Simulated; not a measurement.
# K2TeCl6, r2SCAN: a self-consistent calculation at fixed positions

Program: an electronic-structure code (development build), plane waves with its own PAW datasets. The cell is a known structure type with other elements put in, at an estimated volume. It was generated, and needn't be a real material.

## Input

Lengths are in Å, energies in eV and positions fractional. Keys for the starting density, mixing and convergence are left out.

```yaml
crystal:
  lattice:
    - [0.0, 5.193759, 5.193759]
    - [5.193759, 0.0, 5.193759]
    - [5.193759, 5.193759, 0.0]
  atoms:
    - { symbol: K, position: [0.25, 0.25, 0.25] }
    - { symbol: K, position: [0.75, 0.75, 0.75] }
    - { symbol: Te, position: [0.0, 0.0, 0.0] }
    - { symbol: Cl, position: [0.7532, 0.2468, 0.2468] }
    - { symbol: Cl, position: [0.2468, 0.7532, 0.2468] }
    - { symbol: Cl, position: [0.2468, 0.7532, 0.7532] }
    - { symbol: Cl, position: [0.7532, 0.2468, 0.7532] }
    - { symbol: Cl, position: [0.2468, 0.2468, 0.7532] }
    - { symbol: Cl, position: [0.7532, 0.7532, 0.2468] }
kpoints:
  mp_grid: { grid: [3, 3, 3], shift: [0.0, 0.0, 0.0] }
magnetization:
  spin_polarized: false
scf:
  occupations: { method: gaussian, width: 0.0409 }
  lower_state_search: "off"
hamiltonian:
  pseudopotentials: { kind: paw }
  xc: r2scan
basis:
  ecutwfc: 500
```

## Result

- Free energy: -16593.7991 eV per cell, -1843.7555 eV per atom (its zero depends on the PAW datasets)
- Energy extrapolated to zero smearing: -16593.7991 eV per cell
- Valence electrons: 76
- k-points at the start of the run: 4
- Spin: not polarised

Electrons near each atom are the smooth valence density's integral over a sphere (radii in Å: K 1.40, Te 1.40, Cl 1.28). The spheres may overlap, only waves up to 11 Å⁻¹ are summed, and the values aren't ionic charges.

| Atom | Electrons |
|---|---|
| K 1 | 7.77 |
| K 2 | 7.77 |
| Te 3 | 13.78 |
| Cl 4 | 6.18 |
| Cl 5 | 6.18 |
| Cl 6 | 6.18 |
| Cl 7 | 6.18 |
| Cl 8 | 6.18 |
| Cl 9 | 6.18 |

Long-wave Fourier components of the smooth valence density, as its integral over the cell times exp(-iG·r), in electrons:

| h k l | d, Å | Re | Im |
|---|---|---|---|
| 0 0 1 | 5.997 | 14.1 | 0.00 |
| 0 1 0 | 5.997 | 14.1 | 0.00 |
| 1 0 0 | 5.997 | 14.1 | 0.00 |
| 1 1 1 | 5.997 | 14.1 | 0.00 |
| 0 1 1 | 5.194 | 9.94 | 0.00 |
| 1 0 1 | 5.194 | 9.94 | 0.00 |
| 1 1 0 | 5.194 | 9.94 | 0.00 |
| 0 1 -1 | 3.672 | 13.4 | 0.00 |
| 1 0 -1 | 3.672 | 13.4 | 0.00 |
| 1 1 2 | 3.672 | 13.4 | 0.00 |
| 1 2 1 | 3.672 | 13.4 | 0.00 |
| 1 -1 0 | 3.672 | 13.4 | 0.00 |
| 2 1 1 | 3.672 | 13.4 | 0.00 |
| 0 1 2 | 3.132 | 9.35 | 0.00 |

This state isn't known to be the ground state.
